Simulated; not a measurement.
# LaSb, r2SCAN: a self-consistent calculation at fixed positions

Program: an electronic-structure code (development build), plane waves with its own PAW datasets. The cell is a known structure type with other elements put in, then strained and with its atoms displaced. It was generated, and needn't be a real material.

## Input

Lengths are in Å, energies in eV and positions fractional. Keys for the starting density, mixing and convergence are left out.

```yaml
crystal:
  lattice:
    - [-0.011712, 3.218922, 3.221042]
    - [3.20186, 0.002094, 3.207236]
    - [3.188369, 3.191625, 0.015586]
  atoms:
    - { symbol: La, position: [0.498166, 0.516921, 0.505477] }
    - { symbol: Sb, position: [0.019523, 0.018825, 0.956603] }
kpoints:
  mp_grid: { grid: [5, 5, 5], shift: [0.5, 0.5, 0.0] }
magnetization:
  spin_polarized: false
scf:
  occupations: { method: fermi_dirac }
  lower_state_search: "off"
hamiltonian:
  pseudopotentials: { kind: paw }
  xc: r2scan
basis:
  ecutwfc: 500
```

## Result

- Free energy: -12766.7340 eV per cell, -6383.3670 eV per atom (its zero depends on the PAW datasets)
- Energy extrapolated to zero smearing: -12766.7323 eV per cell
- Valence electrons: 26
- k-points at the start of the run: 63
- Spin: not polarised

Electrons near each atom are the smooth valence density's integral over a sphere (radii in Å: La 1.40, Sb 1.40). The spheres may overlap, only waves up to 11 Å⁻¹ are summed, and the values aren't ionic charges.

| Atom | Electrons |
|---|---|
| La 1 | 8.18 |
| Sb 2 | 13.35 |

Long-wave Fourier components of the smooth valence density, as its integral over the cell times exp(-iG·r), in electrons:

| h k l | d, Å | Re | Im |
|---|---|---|---|
| 1 0 0 | 3.720 | 5.03 | -1.36 |
| 1 1 1 | 3.702 | 5.15 | 1.03 |
| 0 1 0 | 3.699 | 5.06 | -0.67 |
| 0 0 1 | 3.678 | 4.72 | 3.01 |
| 1 1 0 | 3.206 | 13.5 | -2.68 |
| 1 0 1 | 3.204 | 13.7 | 1.32 |
| 0 1 1 | 3.201 | 13.6 | 0.86 |
| 2 1 1 | 2.277 | 8.88 | -0.87 |
| 1 -1 0 | 2.273 | 8.87 | 0.23 |
| 1 2 1 | 2.266 | 8.77 | -1.08 |
| 1 0 -1 | 2.265 | 8.33 | -2.47 |
| 0 1 -1 | 2.256 | 8.29 | -2.69 |
| 1 1 2 | 2.256 | 8.46 | 1.64 |
| 2 0 1 | 1.941 | 4.26 | 0.16 |

This state isn't known to be the ground state.
